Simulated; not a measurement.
# Nb2, r2SCAN with spin-orbit coupling: a self-consistent calculation at fixed positions

Program: an electronic-structure code (development build), plane waves with its own PAW datasets. The cell is a known structure type with other elements put in, then strained and with its atoms displaced. It was generated, and needn't be a real material.

## Input

Lengths are in Å, energies in eV and positions fractional. Keys for the starting density, mixing and convergence are left out.

```yaml
crystal:
  lattice:
    - [3.081079, -0.027706, -0.024376]
    - [-1.564533, 2.661529, 0.002446]
    - [-0.038473, -0.017754, 4.68439]
  atoms:
    - { symbol: Nb, position: [0.323429, 0.686839, 0.246718], spin: 1, spin_axis: [0.99993, -0.00899, -0.00791] }
    - { symbol: Nb, position: [0.678806, 0.338906, 0.754043], spin: 1, spin_axis: [0.99993, -0.00899, -0.00791] }
kpoints:
  mp_grid: { grid: [7, 7, 4], shift: [0.5, 0.5, 0.5] }
magnetization:
  noncollinear: true
  spin_orbit: true
scf:
  occupations: { method: fermi_dirac, width: 0.0189 }
hamiltonian:
  pseudopotentials: { kind: paw_fr }
  xc: r2scan
basis:
  ecutwfc: 500
```

## Result

- Free energy: -9115.6770 eV per cell, -4557.8385 eV per atom (its zero depends on the PAW datasets)
- Energy extrapolated to zero smearing: -9115.6754 eV per cell
- Valence electrons: 26
- k-points at the start of the run: 98
- Spin: spinor wavefunctions, with every site's spin moment under 0.01 μB

Electrons near each atom are the smooth valence density's integral over a sphere (radii in Å: Nb 1.40). The spheres may overlap, only waves up to 11 Å⁻¹ are summed, and the values aren't ionic charges.

| Atom | Electrons |
|---|---|
| Nb 1 | 11.37 |
| Nb 2 | 11.37 |

Long-wave Fourier components of the smooth valence density, as its integral over the cell times exp(-iG·r), in electrons:

| h k l | d, Å | Re | Im |
|---|---|---|---|
| 0 0 1 | 4.684 | 0.45 | 0.00 |
| 1 -1 0 | 2.684 | -7.08 | -0.52 |
| 0 1 0 | 2.647 | -5.35 | 0.43 |
| 1 0 0 | 2.642 | -5.11 | 0.04 |
| 0 0 2 | 2.342 | -9.56 | 0.05 |
| 1 -1 -1 | 2.339 | -7.85 | -0.60 |
| 1 0 -1 | 2.319 | 8.44 | -0.04 |
| 1 -1 1 | 2.318 | 7.46 | 0.53 |
| 0 1 -1 | 2.312 | -8.48 | 0.67 |
| 0 1 1 | 2.297 | 8.16 | -0.68 |
| 1 0 1 | 2.284 | -8.41 | 0.08 |
| 1 -1 -2 | 1.774 | 3.26 | 0.26 |
| 1 0 -2 | 1.768 | 2.81 | -0.01 |
| 0 1 -2 | 1.761 | 2.44 | -0.19 |

This state isn't known to be the ground state.
